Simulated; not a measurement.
# Hf4Eu8, PBE: a self-consistent calculation at fixed positions

Program: an electronic-structure code (development build), plane waves with its own PAW datasets. The cell is a known structure type with other elements put in, at an estimated volume. It was generated, and needn't be a real material.

## Input

Lengths are in Å, energies in eV and positions fractional. Keys for the starting density, mixing and convergence are left out.

```yaml
crystal:
  lattice:
    - [6.221643, 0.0, 0.0]
    - [-3.110821, 5.388104, 0.0]
    - [0.0, 0.0, 10.2299]
  atoms:
    - { symbol: Hf, position: [0.3333, 0.6667, 0.063] }
    - { symbol: Hf, position: [0.6666, 0.3333, 0.563] }
    - { symbol: Hf, position: [0.3333, 0.6667, 0.437] }
    - { symbol: Hf, position: [0.6667, 0.3334, 0.937] }
    - { symbol: Eu, position: [0.833, 0.666, 0.25] }
    - { symbol: Eu, position: [0.167, 0.833, 0.75] }
    - { symbol: Eu, position: [0.334, 0.167, 0.25] }
    - { symbol: Eu, position: [0.167, 0.334, 0.75] }
    - { symbol: Eu, position: [0.833, 0.167, 0.25] }
    - { symbol: Eu, position: [0.666, 0.833, 0.75] }
    - { symbol: Eu, position: [0.0, 0.0, 0.0] }
    - { symbol: Eu, position: [0.0, 0.0, 0.5] }
kpoints:
  mp_grid: { grid: [4, 4, 2], shift: [0.0, 0.0, 0.0] }
magnetization:
  spin_polarized: false
scf:
  occupations: { method: fermi_dirac }
  lower_state_search: "off"
hamiltonian:
  pseudopotentials: { kind: paw }
  xc: pbe
basis:
  ecutwfc: 420
```

## Result

- Free energy: -132961.0059 eV per cell, -11080.0838 eV per atom (its zero depends on the PAW datasets)
- Energy extrapolated to zero smearing: -132958.4248 eV per cell
- Valence electrons: 240
- k-points at the start of the run: 14
- Spin: not polarised

Electrons near each atom are the smooth valence density's integral over a sphere (radii in Å: Hf 1.40, Eu 1.40). The spheres may overlap, only waves up to 11 Å⁻¹ are summed, and the values aren't ionic charges.

| Atom | Electrons |
|---|---|
| Hf 1 | 23.61 |
| Hf 2 | 23.61 |
| Hf 3 | 23.61 |
| Hf 4 | 23.61 |
| Eu 5 | 14.98 |
| Eu 6 | 14.98 |
| Eu 7 | 14.98 |
| Eu 8 | 14.98 |
| Eu 9 | 14.98 |
| Eu 10 | 14.98 |
| Eu 11 | 14.97 |
| Eu 12 | 14.97 |

Long-wave Fourier components of the smooth valence density, as its integral over the cell times exp(-iG·r), in electrons:

| h k l | d, Å | Re | Im |
|---|---|---|---|
| 0 1 0 | 5.388 | -3.57 | 0.01 |
| 1 0 0 | 5.388 | -3.57 | -0.01 |
| 1 -1 0 | 5.388 | -3.58 | -0.01 |
| 0 0 2 | 5.115 | 7.92 | 0.00 |
| 0 1 1 | 4.767 | 6.02 | 0.00 |
| 0 1 -1 | 4.767 | -6.05 | 0.01 |
| 1 0 1 | 4.767 | -6.02 | 0.00 |
| 1 0 -1 | 4.767 | 6.05 | 0.01 |
| 1 -1 1 | 4.767 | 6.03 | 0.01 |
| 1 -1 -1 | 4.767 | -6.03 | -0.01 |
| 0 1 2 | 3.710 | -16.0 | 0.00 |
| 0 1 -2 | 3.710 | -16.0 | 0.01 |
| 1 0 2 | 3.710 | -16.0 | 0.00 |
| 1 0 -2 | 3.710 | -16.0 | -0.01 |

This state isn't known to be the ground state.
